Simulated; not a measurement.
# Bi2O9SrTa2, r2SCAN: a self-consistent calculation at fixed positions

Program: an electronic-structure code (development build), plane waves with its own PAW datasets. The cell is disordered. It was generated, and needn't be a real material.

## Input

Lengths are in Å, energies in eV and positions fractional. Keys for the starting density, mixing and convergence are left out.

```yaml
crystal:
  lattice:
    - [7.328093, 0.086962, -0.402929]
    - [-0.664364, 4.647912, 0.981561]
    - [-0.362385, 0.38831, 6.0541]
  atoms:
    - { symbol: Bi, position: [0.011626, 0.846675, 0.476925] }
    - { symbol: Bi, position: [0.683835, 0.976932, 0.615592] }
    - { symbol: O, position: [0.09821, 0.439121, 0.744125] }
    - { symbol: O, position: [0.781849, 0.507841, 0.793097] }
    - { symbol: O, position: [0.327412, 0.764861, 0.898571] }
    - { symbol: Sr, position: [0.648833, 0.878123, 0.129009] }
    - { symbol: O, position: [0.99028, 0.65518, 0.043229] }
    - { symbol: O, position: [0.902199, 0.372352, 0.429923] }
    - { symbol: O, position: [0.925972, 0.217289, 0.920201] }
    - { symbol: O, position: [0.546777, 0.312287, 0.264774] }
    - { symbol: O, position: [0.542376, 0.527816, 0.8348] }
    - { symbol: O, position: [0.667818, 0.477314, 0.520763] }
    - { symbol: Ta, position: [0.245675, 0.128224, 0.089494] }
    - { symbol: Ta, position: [0.338746, 0.27368, 0.571338] }
kpoints:
  mp_grid: { grid: [3, 4, 3], shift: [0.5, 0.5, 0.0] }
magnetization:
  spin_polarized: false
scf:
  occupations: { method: methfessel_paxton, width: 0.0112 }
  lower_state_search: "off"
hamiltonian:
  pseudopotentials: { kind: paw }
  xc: r2scan
basis:
  ecutwfc: 500
```

## Result

- Free energy: -53354.4534 eV per cell, -3811.0324 eV per atom (its zero depends on the PAW datasets)
- Energy extrapolated to zero smearing: -53354.4534 eV per cell
- Valence electrons: 120
- k-points at the start of the run: 18
- Spin: not polarised

Electrons near each atom are the smooth valence density's integral over a sphere (radii in Å: Bi 1.40, O 0.95, Sr 1.40, Ta 1.40). The spheres may overlap, only waves up to 11 Å⁻¹ are summed, and the values aren't ionic charges.

| Atom | Electrons |
|---|---|
| Bi 1 | 12.79 |
| Bi 2 | 12.82 |
| O 3 | 5.47 |
| O 4 | 5.40 |
| O 5 | 5.40 |
| Sr 6 | 8.09 |
| O 7 | 5.30 |
| O 8 | 5.47 |
| O 9 | 5.41 |
| O 10 | 5.53 |
| O 11 | 5.46 |
| O 12 | 5.51 |
| Ta 13 | 10.57 |
| Ta 14 | 10.67 |

Long-wave Fourier components of the smooth valence density, as the integral over the cell of the density times exp(-iG·r), in electrons:

| h k l | d, Å | Re | Im |
|---|---|---|---|
| 1 0 0 | 7.247 | 2.06 | 8.55 |
| 0 0 1 | 5.826 | -8.63 | 12.5 |
| 1 0 -1 | 4.728 | 1.50 | -9.49 |
| 0 1 0 | 4.584 | -0.66 | -6.21 |
| 1 0 1 | 4.374 | -4.88 | -10.9 |
| 0 1 1 | 4.174 | -2.24 | -5.42 |
| 1 -1 0 | 4.086 | 7.57 | -9.64 |
| 1 -1 -1 | 3.895 | 6.15 | 10.7 |
| 1 1 0 | 3.692 | -8.18 | 2.63 |
| 2 0 0 | 3.623 | -0.13 | -5.96 |
| 1 1 1 | 3.392 | 0.97 | -16.2 |
| 0 1 -1 | 3.216 | 0.70 | 14.0 |
| 2 0 -1 | 3.193 | 0.11 | 9.86 |
| 2 -1 0 | 3.011 | -18.1 | -10.1 |

This state isn't known to be the ground state.
